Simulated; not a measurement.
# CdNa3Ni, r2SCAN with spin-orbit coupling: a self-consistent calculation at fixed positions

Program: an electronic-structure code (development build), plane waves with its own PAW datasets. The cell is a known structure type with other elements put in, then strained and with its atoms displaced. It was generated, and needn't be a real material.

## Input

Lengths are in Å, energies in eV and positions fractional. Keys for the starting density, mixing and convergence are left out.

```yaml
crystal:
  lattice:
    - [4.472389, 0.038805, -0.026295]
    - [0.038805, 4.541221, 0.02517]
    - [-0.026295, 0.02517, 4.426232]
  atoms:
    - { symbol: Cd, position: [0.99267, 0.988423, 0.006598] }
    - { symbol: Na, position: [0.00206, 0.510165, 0.503398] }
    - { symbol: Na, position: [0.499676, 0.997656, 0.500467] }
    - { symbol: Na, position: [0.50115, 0.500382, 0.000535] }
    - { symbol: Ni, position: [0.494594, 0.497495, 0.494604], spin: 2, spin_axis: [-0.00594, 0.00569, 0.99997] }
kpoints:
  mp_grid: { grid: [4, 4, 4], shift: [0.0, 0.5, 0.5] }
magnetization:
  noncollinear: true
  spin_orbit: true
scf:
  occupations: { method: methfessel_paxton, width: 0.0591 }
hamiltonian:
  pseudopotentials: { kind: paw_fr }
  xc: r2scan
basis:
  ecutwfc: 500
```

## Result

- Free energy: -18564.5958 eV per cell, -3712.9192 eV per atom (its zero depends on the PAW datasets)
- Energy extrapolated to zero smearing: -18564.5955 eV per cell
- Valence electrons: 65
- k-points at the start of the run: 64
- Spin: spinor wavefunctions, with every site's spin moment under 0.01 μB

Electrons near each atom are the smooth valence density's integral over a sphere (radii in Å: Cd 1.40, Na 1.40, Ni 1.38). The spheres may overlap, only waves up to 11 Å⁻¹ are summed, and the values aren't ionic charges.

| Atom | Electrons |
|---|---|
| Cd 1 | 18.69 |
| Na 2 | 8.73 |
| Na 3 | 8.69 |
| Na 4 | 8.77 |
| Ni 5 | 17.76 |

Long-wave Fourier components of the smooth valence density, as its integral over the cell times exp(-iG·r), in electrons:

| h k l | d, Å | Re | Im |
|---|---|---|---|
| 0 1 0 | 4.540 | -7.05 | 1.58 |
| 1 0 0 | 4.472 | -7.04 | 0.16 |
| 0 0 1 | 4.426 | -7.03 | -1.06 |
| 1 1 0 | 3.214 | 21.4 | 2.71 |
| 0 1 1 | 3.188 | 21.3 | 0.52 |
| 1 0 -1 | 3.165 | 21.2 | 1.22 |
| 1 -1 0 | 3.159 | 21.2 | -0.40 |
| 0 1 -1 | 3.151 | 21.1 | 0.92 |
| 1 0 1 | 3.127 | 21.1 | 1.31 |
| 1 1 -1 | 2.601 | 17.8 | 1.47 |
| 1 1 1 | 2.600 | 18.0 | -0.72 |
| 1 -1 -1 | 2.591 | 17.9 | 0.75 |
| 1 -1 1 | 2.551 | 17.8 | -1.43 |
| 0 2 0 | 2.270 | 39.5 | 1.31 |

This state isn't known to be the ground state.
